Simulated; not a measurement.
# BiF3, a composed functional: a self-consistent calculation at fixed positions

Program: an electronic-structure code (development build), plane waves with its own PAW datasets. The cell is disordered. It was generated, and needn't be a real material.

## Input

Lengths are in Å, energies in eV and positions fractional. Keys for the starting density, mixing and convergence are left out.

```yaml
crystal:
  lattice:
    - [3.614833, -0.363361, -0.401965]
    - [0.099652, 3.794899, 0.028947]
    - [0.128635, 0.07825, 3.928133]
  atoms:
    - { symbol: Bi, position: [0.643, 0.678949, 0.794138] }
    - { symbol: F, position: [0.059157, 0.508793, 0.326569] }
    - { symbol: F, position: [0.500801, 0.246515, 0.29432] }
    - { symbol: F, position: [0.16565, 0.134012, 0.634927] }
kpoints:
  mp_grid: { grid: [5, 5, 5], shift: [0.0, 0.5, 0.5] }
magnetization:
  spin_polarized: false
scf:
  occupations: { method: fermi_dirac }
  lower_state_search: "off"
hamiltonian:
  pseudopotentials: { kind: paw }
  xc:
    exchange: { pbe: { weight: 1.0, kappa: 1.088, mu: 0.1573 } }
    correlation: { pbe: { weight: 1.0, beta: 0.0548 } }
basis:
  ecutwfc: 420
```

## Result

- Free energy: -14707.7221 eV per cell, -3676.9305 eV per atom (its zero depends on the PAW datasets)
- Energy extrapolated to zero smearing: -14707.7215 eV per cell
- Valence electrons: 36
- k-points at the start of the run: 63
- Spin: not polarised

Electrons near each atom are the smooth valence density's integral over a sphere (radii in Å: Bi 1.40, F 0.96). The spheres may overlap, only waves up to 11 Å⁻¹ are summed, and the values aren't ionic charges.

| Atom | Electrons |
|---|---|
| Bi 1 | 12.31 |
| F 2 | 6.64 |
| F 3 | 6.65 |
| F 4 | 6.64 |

Long-wave Fourier components of the smooth valence density, as its integral over the cell times exp(-iG·r), in electrons:

| h k l | d, Å | Re | Im |
|---|---|---|---|
| 0 0 1 | 3.918 | -5.83 | 2.56 |
| 0 1 0 | 3.785 | -5.92 | -1.62 |
| 1 0 0 | 3.634 | -3.10 | -0.05 |
| 1 0 -1 | 2.774 | -0.17 | 6.93 |
| 0 1 1 | 2.753 | -8.78 | 9.70 |
| 1 -1 0 | 2.721 | 6.81 | -3.12 |
| 0 1 -1 | 2.692 | 7.08 | 1.28 |
| 1 0 1 | 2.567 | -6.80 | 3.61 |
| 1 1 0 | 2.532 | -8.78 | -3.52 |
| 1 -1 -1 | 2.317 | 4.42 | -11.2 |
| 1 1 -1 | 2.165 | -11.3 | -0.94 |
| 1 -1 1 | 2.161 | -2.88 | 13.2 |
| 1 1 1 | 2.090 | 14.6 | -0.19 |
| 0 0 2 | 1.959 | -9.72 | 3.64 |

This state isn't known to be the ground state.
